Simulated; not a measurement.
# CoO2H2, PBE: a self-consistent calculation at fixed positions

Program: an electronic-structure code (development build), plane waves with its own PAW datasets. The cell is a crystal's, with a point defect. It was generated, and needn't be a real material.

## Input

Lengths are in Å, energies in eV and positions fractional. Keys for the starting density, mixing and convergence are left out.

```yaml
crystal:
  lattice:
    - [3.0866, -0.056292, 0.00305]
    - [-1.592051, 2.842897, -0.044409]
    - [0.004454, -0.072319, 4.381534]
  atoms:
    - { symbol: Co, position: [0.995704, 0.017909, 0.015102] }
    - { symbol: O, position: [0.332583, 0.655577, 0.219264] }
    - { symbol: H, position: [0.656747, 0.348676, 0.77214] }
    - { symbol: H, position: [0.307591, 0.632705, 0.423462] }
    - { symbol: O, position: [0.676419, 0.31916, 0.568171] }
kpoints:
  mp_grid: { grid: [7, 6, 4], shift: [0.0, 0.0, 0.5] }
magnetization:
  spin_polarized: false
scf:
  occupations: { method: fermi_dirac }
  lower_state_search: "off"
hamiltonian:
  pseudopotentials: { kind: paw }
  xc: pbe
basis:
  ecutwfc: 420
```

## Result

- Free energy: -6288.0546 eV per cell, -1257.6109 eV per atom (its zero depends on the PAW datasets)
- Energy extrapolated to zero smearing: -6287.9913 eV per cell
- Valence electrons: 31
- k-points at the start of the run: 84
- Spin: not polarised

Electrons near each atom are the smooth valence density's integral over a sphere (radii in Å: Co 1.39, O 0.95, H 0.66). The spheres may overlap, only waves up to 11 Å⁻¹ are summed, and the values aren't ionic charges.

| Atom | Electrons |
|---|---|
| Co 1 | 16.45 |
| O 2 | 5.86 |
| H 3 | 1.29 |
| H 4 | 1.23 |
| O 5 | 5.80 |

Long-wave Fourier components of the smooth valence density, as the integral over the cell of the density times exp(-iG·r), in electrons:

| h k l | d, Å | Re | Im |
|---|---|---|---|
| 0 0 1 | 4.380 | 9.95 | -3.91 |
| 0 1 0 | 2.812 | 7.26 | -1.81 |
| 1 -1 0 | 2.746 | 6.98 | 2.05 |
| 1 0 0 | 2.665 | 7.49 | 0.45 |
| 0 1 -1 | 2.401 | 7.31 | 1.92 |
| 1 -1 1 | 2.344 | 17.7 | 3.88 |
| 0 1 1 | 2.333 | 16.6 | 2.25 |
| 1 -1 -1 | 2.310 | 7.41 | 4.82 |
| 1 0 -1 | 2.291 | 16.7 | -2.71 |
| 1 0 1 | 2.263 | 6.91 | -2.94 |
| 0 0 2 | 2.190 | 9.07 | -5.53 |
| 0 1 -2 | 1.755 | 10.3 | -3.44 |
| 1 -1 2 | 1.726 | 7.66 | -1.86 |
| 1 0 -2 | 1.704 | 7.59 | 3.58 |

This state isn't known to be the ground state. Spin polarisation was switched off, and a magnetic state may lie much lower.
